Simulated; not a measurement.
# F6TiK2, PBE: a self-consistent calculation at fixed positions

Program: an electronic-structure code (development build), plane waves with its own PAW datasets. The cell is strained, with displaced atoms. It was generated, and needn't be a real material.

## Input

Lengths are in Å, energies in eV and positions fractional. Keys for the starting density, mixing and convergence are left out.

```yaml
crystal:
  lattice:
    - [5.737251, 0.003965, -0.004048]
    - [-2.865192, 4.96623, 0.007466]
    - [-0.003298, 0.005119, 4.678188]
  atoms:
    - { symbol: F, position: [0.156427, 0.850993, 0.246244] }
    - { symbol: F, position: [0.153355, 0.329782, 0.255558] }
    - { symbol: F, position: [0.699017, 0.848534, 0.266809] }
    - { symbol: F, position: [0.839757, 0.145974, 0.763149] }
    - { symbol: F, position: [0.305628, 0.157834, 0.741146] }
    - { symbol: F, position: [0.819142, 0.682526, 0.752219] }
    - { symbol: Ti, position: [0.989342, 0.995223, 0.995923] }
    - { symbol: K, position: [0.340553, 0.658026, 0.711276] }
    - { symbol: K, position: [0.680181, 0.315315, 0.278248] }
kpoints:
  mp_grid: { grid: [4, 4, 4], shift: [0.0, 0.5, 0.0] }
magnetization:
  spin_polarized: false
scf:
  occupations: { method: fermi_dirac, width: 0.0203 }
  lower_state_search: "off"
hamiltonian:
  pseudopotentials: { kind: paw }
  xc: pbe
basis:
  ecutwfc: 420
```

## Result

- Free energy: -10437.4575 eV per cell, -1159.7175 eV per atom (its zero depends on the PAW datasets)
- Energy extrapolated to zero smearing: -10437.4575 eV per cell
- Valence electrons: 72
- k-points at the start of the run: 32
- Spin: not polarised

Electrons near each atom are the smooth valence density's integral over a sphere (radii in Å: F 0.96, Ti 1.40, K 1.40). The spheres may overlap, only waves up to 11 Å⁻¹ are summed, and the values aren't ionic charges.

| Atom | Electrons |
|---|---|
| F 1 | 6.69 |
| F 2 | 6.68 |
| F 3 | 6.70 |
| F 4 | 6.72 |
| F 5 | 6.68 |
| F 6 | 6.69 |
| Ti 7 | 11.80 |
| K 8 | 7.83 |
| K 9 | 7.83 |

Long-wave Fourier components of the smooth valence density, as its integral over the cell times exp(-iG·r), in electrons:

| h k l | d, Å | Re | Im |
|---|---|---|---|
| 1 0 0 | 4.971 | 11.9 | 1.69 |
| 0 1 0 | 4.968 | 12.1 | -0.14 |
| 1 -1 0 | 4.965 | 12.3 | 2.39 |
| 0 0 1 | 4.678 | 5.78 | 0.09 |
| 0 1 1 | 3.410 | 7.55 | -0.50 |
| 1 -1 -1 | 3.409 | 9.10 | -3.24 |
| 1 0 -1 | 3.407 | 8.66 | 2.62 |
| 1 0 1 | 3.407 | 10.1 | -0.57 |
| 0 1 -1 | 3.402 | 9.87 | 0.03 |
| 1 -1 1 | 3.401 | 7.04 | 2.52 |
| 1 1 0 | 2.870 | 6.16 | 0.93 |
| 2 -1 0 | 2.869 | 6.05 | 0.86 |
| 1 -2 0 | 2.867 | 6.20 | -3.58 |
| 2 0 0 | 2.486 | -14.8 | 0.68 |

This state isn't known to be the ground state.
